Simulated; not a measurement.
# Ga2LiAl2, r2SCAN: a self-consistent calculation at fixed positions

Program: an electronic-structure code (development build), plane waves with its own PAW datasets. The cell is a known structure type with other elements put in, then strained and with its atoms displaced. It was generated, and needn't be a real material.

## Input

Lengths are in Å, energies in eV and positions fractional. Keys for the starting density, mixing and convergence are left out.

```yaml
crystal:
  lattice:
    - [0.06205, 4.19843, -0.110851]
    - [4.128725, 0.06205, -0.05822]
    - [2.170341, 2.27295, -5.422942]
  atoms:
    - { symbol: Ga, position: [0.363777, 0.347719, 0.242646] }
    - { symbol: Ga, position: [0.626072, 0.558459, 0.741151] }
    - { symbol: Li, position: [0.99424, 0.052107, 0.982921] }
    - { symbol: Al, position: [0.745645, 0.247565, 0.499886] }
    - { symbol: Al, position: [0.239255, 0.729242, 0.497677] }
kpoints:
  mp_grid: { grid: [5, 5, 4], shift: [0.0, 0.0, 0.5] }
magnetization:
  spin_polarized: false
scf:
  occupations: { method: fermi_dirac }
  lower_state_search: "off"
hamiltonian:
  pseudopotentials: { kind: paw }
  xc: r2scan
basis:
  ecutwfc: 500
```

## Result

- Free energy: -8866.2343 eV per cell, -1773.2469 eV per atom (its zero depends on the PAW datasets)
- Energy extrapolated to zero smearing: -8866.2101 eV per cell
- Valence electrons: 35
- k-points at the start of the run: 50
- Spin: not polarised

Electrons near each atom are the smooth valence density's integral over a sphere (radii in Å: Ga 1.40, Li 1.40, Al 1.40). The spheres may overlap, only waves up to 11 Å⁻¹ are summed, and the values aren't ionic charges.

| Atom | Electrons |
|---|---|
| Ga 1 | 12.30 |
| Ga 2 | 12.40 |
| Li 3 | 2.38 |
| Al 4 | 2.33 |
| Al 5 | 2.29 |

Long-wave Fourier components of the smooth valence density, as its integral over the cell times exp(-iG·r), in electrons:

| h k l | d, Å | Re | Im |
|---|---|---|---|
| 0 0 1 | 5.331 | -1.32 | 0.23 |
| 1 0 1 | 3.974 | -13.2 | -0.97 |
| 0 1 1 | 3.884 | -9.73 | -4.76 |
| 1 0 0 | 3.834 | -11.9 | -0.36 |
| 0 1 0 | 3.814 | -13.7 | -5.41 |
| 1 1 1 | 2.984 | 17.6 | 6.22 |
| 1 -1 0 | 2.900 | 17.8 | -3.93 |
| 1 0 2 | 2.784 | 13.7 | 2.04 |
| 0 1 2 | 2.730 | 14.3 | 5.15 |
| 1 1 2 | 2.669 | 0.68 | -0.77 |
| 0 0 2 | 2.666 | -14.7 | -1.35 |
| 0 1 -1 | 2.658 | 11.8 | 1.87 |
| 1 0 -1 | 2.644 | 14.2 | -0.35 |
| 1 -1 1 | 2.566 | 4.29 | 0.24 |

This state isn't known to be the ground state.
